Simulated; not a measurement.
# Ru4F12, a composed functional: a self-consistent calculation at fixed positions

Program: an electronic-structure code (development build), plane waves with its own PAW datasets. The cell is a slab in vacuum. It was generated, and needn't be a real material.

## Input

Lengths are in Å, energies in eV and positions fractional. Keys for the starting density, mixing and convergence are left out.

```yaml
crystal:
  lattice:
    - [5.037755, 0.0, 0.0]
    - [-2.596201, 4.783667, 0.0]
    - [0.0, 0.0, 24.59713071]
  atoms:
    - { symbol: Ru, position: [0.946469, 0.994379, 0.34556876] }
    - { symbol: Ru, position: [0.655992, 0.299549, 0.51354173] }
    - { symbol: Ru, position: [0.282838, 0.644949, 0.42396543] }
    - { symbol: Ru, position: [0.974036, 0.916955, 0.59244082] }
    - { symbol: F, position: [0.717298, 0.892657, 0.41247538] }
    - { symbol: F, position: [0.399944, 0.144097, 0.56922071] }
    - { symbol: F, position: [0.188821, 0.797777, 0.36581515] }
    - { symbol: F, position: [0.819445, 0.032943, 0.52699186] }
    - { symbol: F, position: [0.33522, 0.991137, 0.46843517] }
    - { symbol: F, position: [0.028289, 0.316649, 0.63244398] }
    - { symbol: F, position: [0.902787, 0.461939, 0.4361211] }
    - { symbol: F, position: [0.533007, 0.703551, 0.61618254] }
    - { symbol: F, position: [0.434179, 0.549078, 0.49793872] }
    - { symbol: F, position: [0.102699, 0.867479, 0.65443124] }
    - { symbol: F, position: [0.281201, 0.302442, 0.38078774] }
    - { symbol: F, position: [0.975703, 0.6514, 0.54839909] }
kpoints:
  mp_grid: { grid: [4, 4, 1], shift: [0.0, 0.5, 0.0] }
magnetization:
  spin_polarized: false
scf:
  occupations: { method: fermi_dirac }
  lower_state_search: "off"
hamiltonian:
  pseudopotentials: { kind: paw }
  xc: { exchange: r2scan, correlation: pbe }
efield:
  axis: 3
  dipole_correction: true
basis:
  ecutwfc: 500
```

## Result

- Free energy: -33262.5117 eV per cell, -2078.9070 eV per atom (its zero depends on the PAW datasets)
- Energy extrapolated to zero smearing: -33262.2783 eV per cell
- Valence electrons: 148
- k-points at the start of the run: 8
- Spin: not polarised

Electrons near each atom are the smooth valence density's integral over a sphere (radii in Å: Ru 1.40, F 0.96). The spheres may overlap, only waves up to 11 Å⁻¹ are summed, and the values aren't ionic charges.

| Atom | Electrons |
|---|---|
| Ru 1 | 15.11 |
| Ru 2 | 15.35 |
| Ru 3 | 16.03 |
| Ru 4 | 15.81 |
| F 5 | 6.80 |
| F 6 | 6.86 |
| F 7 | 6.85 |
| F 8 | 6.76 |
| F 9 | 6.75 |
| F 10 | 6.57 |
| F 11 | 6.91 |
| F 12 | 6.61 |
| F 13 | 6.70 |
| F 14 | 6.75 |
| F 15 | 6.76 |
| F 16 | 6.83 |

Long-wave Fourier components of the smooth valence density, as its integral over the cell times exp(-iG·r), in electrons:

| h k l | d, Å | Re | Im |
|---|---|---|---|
| 0 0 1 | 24.597 | -122 | -6.21 |
| 0 0 2 | 12.299 | 59.7 | 6.24 |
| 0 0 3 | 8.199 | 0.30 | -0.03 |
| 0 0 4 | 6.149 | -28.7 | -6.81 |
| 0 0 5 | 4.919 | 22.5 | 8.93 |
| 0 1 0 | 4.784 | 17.1 | 13.3 |
| 0 1 1 | 4.696 | -7.51 | -9.42 |
| 0 1 -1 | 4.696 | -11.2 | -7.77 |
| 1 -1 0 | 4.487 | 7.74 | -1.73 |
| 0 1 2 | 4.458 | -11.2 | -6.33 |
| 0 1 -2 | 4.458 | -2.82 | 1.42 |
| 1 0 0 | 4.428 | 18.9 | -6.67 |
| 1 -1 1 | 4.414 | 7.79 | 4.03 |
| 1 -1 -1 | 4.414 | -10.5 | 2.16 |

This state isn't known to be the ground state.
